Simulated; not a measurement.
# Au2Pd4Cu2S2, r2SCAN with spin-orbit coupling: a self-consistent calculation at fixed positions

Program: an electronic-structure code (development build), plane waves with its own PAW datasets. The cell is a known structure type with other elements put in, at an estimated volume. It was generated, and needn't be a real material.

## Input

Lengths are in Å, energies in eV and positions fractional. Keys for the starting density, mixing and convergence are left out.

```yaml
crystal:
  lattice:
    - [3.509494, 0.0, 0.0]
    - [1.754747, -5.652859, 0.0]
    - [0.0, 0.0, -7.601694]
  atoms:
    - { symbol: Au, position: [0.2997, 0.4006, 0.75] }
    - { symbol: Au, position: [0.7003, 0.5994, 0.25] }
    - { symbol: Pd, position: [0.35239, 0.29522, 0.43825] }
    - { symbol: Pd, position: [0.64761, 0.70478, 0.93825] }
    - { symbol: Pd, position: [0.64761, 0.70478, 0.56175] }
    - { symbol: Pd, position: [0.35239, 0.29522, 0.06175] }
    - { symbol: Cu, position: [0.0, 0.0, 0.5] }
    - { symbol: Cu, position: [0.0, 0.0, 0.0] }
    - { symbol: S, position: [0.93727, 0.12546, 0.75] }
    - { symbol: S, position: [0.06273, 0.87454, 0.25] }
kpoints:
  mp_grid: { grid: [5, 3, 3], shift: [0.0, 0.5, 0.5] }
magnetization:
  noncollinear: true
  spin_orbit: true
scf:
  occupations: { method: gaussian, width: 0.062 }
hamiltonian:
  pseudopotentials: { kind: paw_fr }
  xc: r2scan
basis:
  ecutwfc: 500
```

## Result

- Free energy: -69257.8984 eV per cell, -6925.7898 eV per atom (its zero depends on the PAW datasets)
- Energy extrapolated to zero smearing: -69257.8953 eV per cell
- Valence electrons: 160
- k-points at the start of the run: 16
- Spin: spinor wavefunctions, with every site's spin moment under 0.01 μB

Electrons near each atom are the smooth valence density's integral over a sphere (radii in Å: Au 1.40, Pd 1.40, Cu 1.40, S 1.32). The spheres may overlap, only waves up to 11 Å⁻¹ are summed, and the values aren't ionic charges.

| Atom | Electrons |
|---|---|
| Au 1 | 18.22 |
| Au 2 | 18.22 |
| Pd 3 | 17.41 |
| Pd 4 | 17.41 |
| Pd 5 | 17.41 |
| Pd 6 | 17.41 |
| Cu 7 | 19.52 |
| Cu 8 | 19.52 |
| S 9 | 5.91 |
| S 10 | 5.91 |

Long-wave Fourier components of the smooth valence density, as its integral over the cell times exp(-iG·r), in electrons:

| h k l | d, Å | Re | Im |
|---|---|---|---|
| 0 1 0 | 5.653 | -2.81 | 0.00 |
| 0 1 1 | 4.536 | 2.06 | 0.00 |
| 0 1 -1 | 4.536 | -2.06 | 0.00 |
| 0 0 2 | 3.801 | 36.0 | 0.00 |
| 1 0 0 | 3.352 | -2.13 | 0.00 |
| 1 1 0 | 3.352 | -2.13 | 0.00 |
| 0 1 2 | 3.154 | 35.8 | 0.00 |
| 0 1 -2 | 3.154 | 35.8 | 0.00 |
| 1 0 1 | 3.067 | 6.27 | 0.00 |
| 1 0 -1 | 3.067 | -6.27 | 0.00 |
| 1 1 1 | 3.067 | -6.27 | 0.00 |
| 1 1 -1 | 3.067 | 6.27 | 0.00 |
| 0 2 0 | 2.826 | -2.22 | 0.00 |
| 0 2 1 | 2.649 | -7.05 | 0.00 |

This state isn't known to be the ground state.
